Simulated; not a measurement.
# C2S4, PBEsol: a self-consistent calculation at fixed positions

Program: an electronic-structure code (development build), plane waves with its own PAW datasets. The cell is strained, with displaced atoms. It was generated, and needn't be a real material.

## Input

Lengths are in Å, energies in eV and positions fractional. Keys for the starting density, mixing and convergence are left out.

```yaml
crystal:
  lattice:
    - [2.807413, 2.50085, 0.014882]
    - [2.849462, -2.547741, -0.059487]
    - [0.061716, -0.114746, -7.981871]
  atoms:
    - { symbol: C, position: [0.005083, 0.006205, 0.991103] }
    - { symbol: C, position: [0.471464, 0.499375, 0.484299] }
    - { symbol: S, position: [0.201378, 0.771968, 0.875078] }
    - { symbol: S, position: [0.269958, 0.741909, 0.361176] }
    - { symbol: S, position: [0.787067, 0.225843, 0.139246] }
    - { symbol: S, position: [0.733972, 0.268298, 0.630724] }
kpoints:
  mp_grid: { grid: [5, 5, 3], shift: [0.5, 0.5, 0.5] }
magnetization:
  spin_polarized: false
scf:
  occupations: { method: fermi_dirac, width: 0.0275 }
  lower_state_search: "off"
hamiltonian:
  pseudopotentials: { kind: paw }
  xc: pbesol
basis:
  ecutwfc: 420
```

## Result

- Free energy: -4029.3091 eV per cell, -671.5515 eV per atom (its zero depends on the PAW datasets)
- Energy extrapolated to zero smearing: -4029.3091 eV per cell
- Valence electrons: 32
- k-points at the start of the run: 38
- Spin: not polarised

Electrons near each atom are the smooth valence density's integral over a sphere (radii in Å: C 1.06, S 1.32). The spheres may overlap, only waves up to 11 Å⁻¹ are summed, and the values aren't ionic charges.

| Atom | Electrons |
|---|---|
| C 1 | 4.38 |
| C 2 | 4.26 |
| S 3 | 5.90 |
| S 4 | 5.86 |
| S 5 | 5.55 |
| S 6 | 5.46 |

Long-wave Fourier components of the smooth valence density, as its integral over the cell times exp(-iG·r), in electrons:

| h k l | d, Å | Re | Im |
|---|---|---|---|
| 0 0 1 | 7.979 | 0.13 | -0.65 |
| 0 0 2 | 3.989 | 4.23 | 0.74 |
| 0 1 0 | 3.796 | 0.44 | -0.12 |
| 1 0 0 | 3.735 | 1.09 | -0.40 |
| 0 1 1 | 3.471 | 6.25 | 0.44 |
| 1 0 -1 | 3.398 | 6.86 | -0.44 |
| 0 1 -1 | 3.386 | 5.89 | -0.01 |
| 1 0 1 | 3.368 | 6.28 | 0.61 |
| 1 1 0 | 2.828 | 13.2 | 0.23 |
| 0 1 2 | 2.795 | -8.83 | 0.09 |
| 1 0 -2 | 2.742 | -8.40 | -0.57 |
| 1 0 2 | 2.711 | 8.38 | -0.66 |
| 0 1 -2 | 2.707 | 8.35 | 0.19 |
| 1 1 1 | 2.678 | -0.31 | -0.52 |

This state isn't known to be the ground state.
